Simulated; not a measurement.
# Cm2As2, PBE: a self-consistent calculation at fixed positions

Program: an electronic-structure code (development build), plane waves with its own PAW datasets. The cell is strained, with displaced atoms. It was generated, and needn't be a real material.

## Input

Lengths are in Å, energies in eV and positions fractional. Keys for the starting density, mixing and convergence are left out.

```yaml
crystal:
  lattice:
    - [-2.900765, -0.006436, 2.934306]
    - [2.910889, -0.019628, 2.94443]
    - [-0.013192, 6.00281, -0.026064]
  atoms:
    - { symbol: Cm, position: [0.027212, 0.015514, 0.508398], spin: 7.0 }
    - { symbol: Cm, position: [0.522305, 0.561842, 0.026867], spin: -7.0 }
    - { symbol: As, position: [0.010448, 0.911209, 0.000389], spin: 0.0 }
    - { symbol: As, position: [0.548064, 0.372487, 0.482944], spin: 0.0 }
kpoints:
  mp_grid: { grid: [4, 4, 3], shift: [0.5, 0.0, 0.5] }
magnetization:
  spin_polarized: true
scf:
  occupations: { method: fermi_dirac }
hamiltonian:
  pseudopotentials: { kind: paw }
  xc: pbe
basis:
  ecutwfc: 420
```

## Result

- Free energy: -42103.9049 eV per cell, -10525.9762 eV per atom (its zero depends on the PAW datasets)
- Energy extrapolated to zero smearing: -42103.9028 eV per cell
- Valence electrons: 66
- k-points at the start of the run: 24
- Spin: collinear
- Total spin moment of the cell: about 0.0 μB

Electrons near each atom are the smooth valence density's integral over a sphere (radii in Å: Cm 1.40, As 1.40). The spheres may overlap, only waves up to 11 Å⁻¹ are summed, and the values aren't ionic charges. The spin moments are the program's own, from other spheres that don't overlap.

| Atom | Electrons | Spin moment, μB |
|---|---|---|
| Cm 1 | 15.52 | 6.31 |
| Cm 2 | 15.53 | -6.35 |
| As 3 | 14.47 | 0.03 |
| As 4 | 14.45 | -0.03 |

Long-wave Fourier components of the smooth valence density, as its integral over the cell times exp(-iG·r), in electrons:

| h k l | d, Å | Re | Im |
|---|---|---|---|
| 0 0 1 | 6.003 | -0.10 | -3.21 |
| 0 1 0 | 4.140 | 2.72 | 1.22 |
| 1 0 0 | 4.126 | 0.48 | 2.43 |
| 0 1 -1 | 3.423 | -3.59 | 15.8 |
| 1 0 -1 | 3.405 | -0.42 | -4.11 |
| 1 0 1 | 3.395 | 0.98 | 2.78 |
| 0 1 1 | 3.393 | -3.72 | 21.8 |
| 0 0 2 | 3.001 | 38.7 | -2.06 |
| 1 1 0 | 2.939 | 34.6 | 2.39 |
| 1 -1 0 | 2.906 | 30.5 | -13.1 |
| 1 1 -1 | 2.649 | -0.80 | -0.26 |
| 1 1 1 | 2.631 | -0.97 | -3.61 |
| 1 -1 1 | 2.620 | 2.51 | 3.96 |
| 1 -1 -1 | 2.611 | 3.54 | 6.71 |

This state isn't known to be the ground state. An open f shell has many self-consistent states, and a run often ends in a higher one.
